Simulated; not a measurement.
# Cl8Tl2PdHg2, r2SCAN: a self-consistent calculation at fixed positions

Program: an electronic-structure code (development build), plane waves with its own PAW datasets. The cell is disordered. It was generated, and needn't be a real material.

## Input

Lengths are in Å, energies in eV and positions fractional. Keys for the starting density, mixing and convergence are left out.

```yaml
crystal:
  lattice:
    - [6.675081, 0.688675, 1.269966]
    - [0.697044, 6.418159, 0.040936]
    - [-0.011088, 0.281224, 9.504666]
  atoms:
    - { symbol: Cl, position: [0.170814, 0.67484, 0.625107] }
    - { symbol: Cl, position: [0.119123, 0.065002, 0.087833] }
    - { symbol: Tl, position: [0.382221, 0.414848, 0.139319] }
    - { symbol: Tl, position: [0.839636, 0.507725, 0.230083] }
    - { symbol: Pd, position: [0.245973, 0.216992, 0.768544] }
    - { symbol: Cl, position: [0.13996, 0.317293, 0.455025] }
    - { symbol: Cl, position: [0.714761, 0.972867, 0.089259] }
    - { symbol: Hg, position: [0.948362, 0.93128, 0.397142] }
    - { symbol: Hg, position: [0.807663, 0.594831, 0.867502] }
    - { symbol: Cl, position: [0.500851, 0.85173, 0.456154] }
    - { symbol: Cl, position: [0.823941, 0.052588, 0.727373] }
    - { symbol: Cl, position: [0.566015, 0.299179, 0.492228] }
    - { symbol: Cl, position: [0.335403, 0.738486, 0.875909] }
kpoints:
  mp_grid: { grid: [3, 3, 2], shift: [0.5, 0.5, 0.5] }
magnetization:
  spin_polarized: false
scf:
  occupations: { method: fermi_dirac }
  lower_state_search: "off"
hamiltonian:
  pseudopotentials: { kind: paw }
  xc: r2scan
basis:
  ecutwfc: 500
```

## Result

- Free energy: -66226.9360 eV per cell, -5094.3797 eV per atom (its zero depends on the PAW datasets)
- Energy extrapolated to zero smearing: -66226.6466 eV per cell
- Valence electrons: 140
- k-points at the start of the run: 9
- Spin: not polarised

Electrons near each atom are the smooth valence density's integral over a sphere (radii in Å: Cl 1.28, Tl 1.40, Pd 1.40, Hg 1.40). The spheres may overlap, only waves up to 11 Å⁻¹ are summed, and the values aren't ionic charges.

| Atom | Electrons |
|---|---|
| Cl 1 | 5.96 |
| Cl 2 | 6.06 |
| Tl 3 | 11.08 |
| Tl 4 | 11.10 |
| Pd 5 | 16.65 |
| Cl 6 | 6.05 |
| Cl 7 | 6.08 |
| Hg 8 | 18.22 |
| Hg 9 | 18.29 |
| Cl 10 | 5.99 |
| Cl 11 | 6.02 |
| Cl 12 | 6.02 |
| Cl 13 | 6.03 |

Long-wave Fourier components of the smooth valence density, as its integral over the cell times exp(-iG·r), in electrons:

| h k l | d, Å | Re | Im |
|---|---|---|---|
| 0 0 1 | 9.340 | -0.17 | 3.46 |
| 1 0 0 | 6.567 | 19.1 | 2.63 |
| 0 1 0 | 6.316 | -2.02 | -1.83 |
| 1 0 1 | 5.909 | 4.49 | 1.14 |
| 0 1 -1 | 5.240 | -19.2 | 3.66 |
| 0 1 1 | 5.224 | -15.4 | -0.91 |
| 1 1 0 | 5.102 | -12.0 | 3.85 |
| 1 0 -1 | 4.959 | -18.8 | 6.36 |
| 1 1 1 | 4.768 | -3.77 | -30.8 |
| 0 0 2 | 4.670 | -8.51 | 18.2 |
| 1 1 -1 | 4.234 | -22.5 | 2.29 |
| 1 0 2 | 4.188 | -22.8 | 18.4 |
| 1 -1 0 | 4.149 | 31.8 | -10.5 |
| 1 -1 1 | 3.971 | 5.47 | -10.3 |

This state isn't known to be the ground state.
